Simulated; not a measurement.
# Ta2Se6P2, r2SCAN: a self-consistent calculation at fixed positions

Program: an electronic-structure code (development build), plane waves with its own PAW datasets. The cell is a known structure type with other elements put in, at an estimated volume. It was generated, and needn't be a real material.

## Input

Lengths are in Å, energies in eV and positions fractional. Keys for the starting density, mixing and convergence are left out.

```yaml
crystal:
  lattice:
    - [6.324379, 0.0, 0.0]
    - [3.162189, -5.481839, 0.0]
    - [2.11454, 0.0, -6.847884]
  atoms:
    - { symbol: Ta, position: [0.333, 0.334, 0.0] }
    - { symbol: Ta, position: [0.667, 0.666, 0.0] }
    - { symbol: Se, position: [0.751, 0.0, 0.753] }
    - { symbol: Se, position: [0.249, 0.0, 0.247] }
    - { symbol: P, position: [0.057, 0.0, 0.829] }
    - { symbol: P, position: [0.943, 0.0, 0.171] }
    - { symbol: Se, position: [0.414, 0.668, 0.752] }
    - { symbol: Se, position: [0.918, 0.668, 0.248] }
    - { symbol: Se, position: [0.586, 0.332, 0.248] }
    - { symbol: Se, position: [0.082, 0.332, 0.752] }
kpoints:
  mp_grid: { grid: [4, 4, 3], shift: [0.0, 0.0, 0.5] }
magnetization:
  spin_polarized: false
scf:
  occupations: { method: fermi_dirac, width: 0.048 }
  lower_state_search: "off"
hamiltonian:
  pseudopotentials: { kind: paw }
  xc: r2scan
basis:
  ecutwfc: 500
```

## Result

- Free energy: -54277.8664 eV per cell, -5427.7866 eV per atom (its zero depends on the PAW datasets)
- Energy extrapolated to zero smearing: -54277.8604 eV per cell
- Valence electrons: 132
- k-points at the start of the run: 17
- Spin: not polarised

Electrons near each atom are the smooth valence density's integral over a sphere (radii in Å: Ta 1.40, Se 1.40, P 1.39). The spheres may overlap, only waves up to 11 Å⁻¹ are summed, and the values aren't ionic charges.

| Atom | Electrons |
|---|---|
| Ta 1 | 11.02 |
| Ta 2 | 11.02 |
| Se 3 | 15.24 |
| Se 4 | 15.24 |
| P 5 | 5.17 |
| P 6 | 5.17 |
| Se 7 | 15.23 |
| Se 8 | 15.23 |
| Se 9 | 15.23 |
| Se 10 | 15.23 |

Long-wave Fourier components of the smooth valence density, as its integral over the cell times exp(-iG·r), in electrons:

| h k l | d, Å | Re | Im |
|---|---|---|---|
| 0 0 1 | 6.848 | 27.4 | 0.00 |
| 0 1 0 | 5.482 | -2.91 | 0.00 |
| 1 0 0 | 5.292 | -3.11 | 0.00 |
| 1 1 0 | 5.292 | -3.11 | 0.00 |
| 1 0 1 | 4.835 | -4.58 | 0.00 |
| 1 1 1 | 4.835 | -4.58 | 0.00 |
| 0 1 1 | 4.279 | -6.14 | 0.00 |
| 0 1 -1 | 4.279 | -6.14 | 0.00 |
| 1 0 -1 | 3.745 | -7.58 | 0.00 |
| 1 1 -1 | 3.745 | -7.58 | 0.00 |
| 0 0 2 | 3.424 | -57.5 | 0.00 |
| 1 0 2 | 3.288 | -8.75 | 0.00 |
| 1 1 2 | 3.288 | -8.75 | 0.00 |
| 1 2 0 | 3.127 | 16.8 | 0.00 |

This state isn't known to be the ground state.
